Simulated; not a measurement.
# Mo6Sn2, a composed functional: a self-consistent calculation at fixed positions

Program: an electronic-structure code (development build), plane waves with its own PAW datasets. The cell is strained, with displaced atoms. It was generated, and needn't be a real material.

## Input

Lengths are in Å, energies in eV and positions fractional. Keys for the starting density, mixing and convergence are left out.

```yaml
crystal:
  lattice:
    - [5.145634, -0.00908, -0.007939]
    - [-0.00908, 5.132067, 0.008461]
    - [-0.007939, 0.008461, 5.132244]
  atoms:
    - { symbol: Mo, position: [0.249433, 0.001637, 0.507506] }
    - { symbol: Mo, position: [0.514788, 0.749535, 0.996409] }
    - { symbol: Mo, position: [0.736482, 0.006294, 0.556668] }
    - { symbol: Mo, position: [0.525072, 0.260679, 0.99559] }
    - { symbol: Mo, position: [0.976732, 0.508763, 0.758443] }
    - { symbol: Mo, position: [0.00881, 0.49168, 0.283459] }
    - { symbol: Sn, position: [0.00428, 0.035905, 0.006386] }
    - { symbol: Sn, position: [0.487067, 0.486887, 0.520858] }
kpoints:
  mp_grid: { grid: [4, 4, 4], shift: [0.5, 0.5, 0.5] }
magnetization:
  spin_polarized: false
scf:
  occupations: { method: fermi_dirac, width: 0.0224 }
  lower_state_search: "off"
hamiltonian:
  pseudopotentials: { kind: paw }
  xc: { exchange: { slater: 0.9, pbe: 0.1 }, correlation: pbe }
basis:
  ecutwfc: 420
```

## Result

- Free energy: -40559.5737 eV per cell, -5069.9467 eV per atom (its zero depends on the PAW datasets)
- Energy extrapolated to zero smearing: -40559.5677 eV per cell
- Valence electrons: 112
- k-points at the start of the run: 32
- Spin: not polarised

Electrons near each atom are the smooth valence density's integral over a sphere (radii in Å: Mo 1.40, Sn 1.40). The spheres may overlap, only waves up to 11 Å⁻¹ are summed, and the values aren't ionic charges.

| Atom | Electrons |
|---|---|
| Mo 1 | 12.71 |
| Mo 2 | 12.70 |
| Mo 3 | 12.79 |
| Mo 4 | 12.82 |
| Mo 5 | 12.80 |
| Mo 6 | 12.73 |
| Sn 7 | 12.68 |
| Sn 8 | 12.72 |

Long-wave Fourier components of the smooth valence density, as its integral over the cell times exp(-iG·r), in electrons:

| h k l | d, Å | Re | Im |
|---|---|---|---|
| 1 0 0 | 5.146 | -0.83 | 2.57 |
| 0 0 1 | 5.132 | -0.97 | 6.29 |
| 0 1 0 | 5.132 | -1.02 | -3.98 |
| 1 -1 0 | 3.640 | -0.38 | 0.92 |
| 1 0 -1 | 3.639 | 4.43 | 5.88 |
| 0 1 1 | 3.635 | 0.79 | 1.08 |
| 1 0 1 | 3.628 | -4.76 | 1.34 |
| 1 1 0 | 3.627 | 0.91 | -1.84 |
| 0 1 -1 | 3.623 | 2.36 | -2.61 |
| 1 -1 -1 | 2.975 | 1.81 | 1.52 |
| 1 -1 1 | 2.963 | 2.10 | 2.20 |
| 1 1 1 | 2.962 | 0.68 | -2.56 |
| 1 1 -1 | 2.962 | 4.40 | -3.55 |
| 2 0 0 | 2.573 | 26.2 | -2.42 |

This state isn't known to be the ground state.
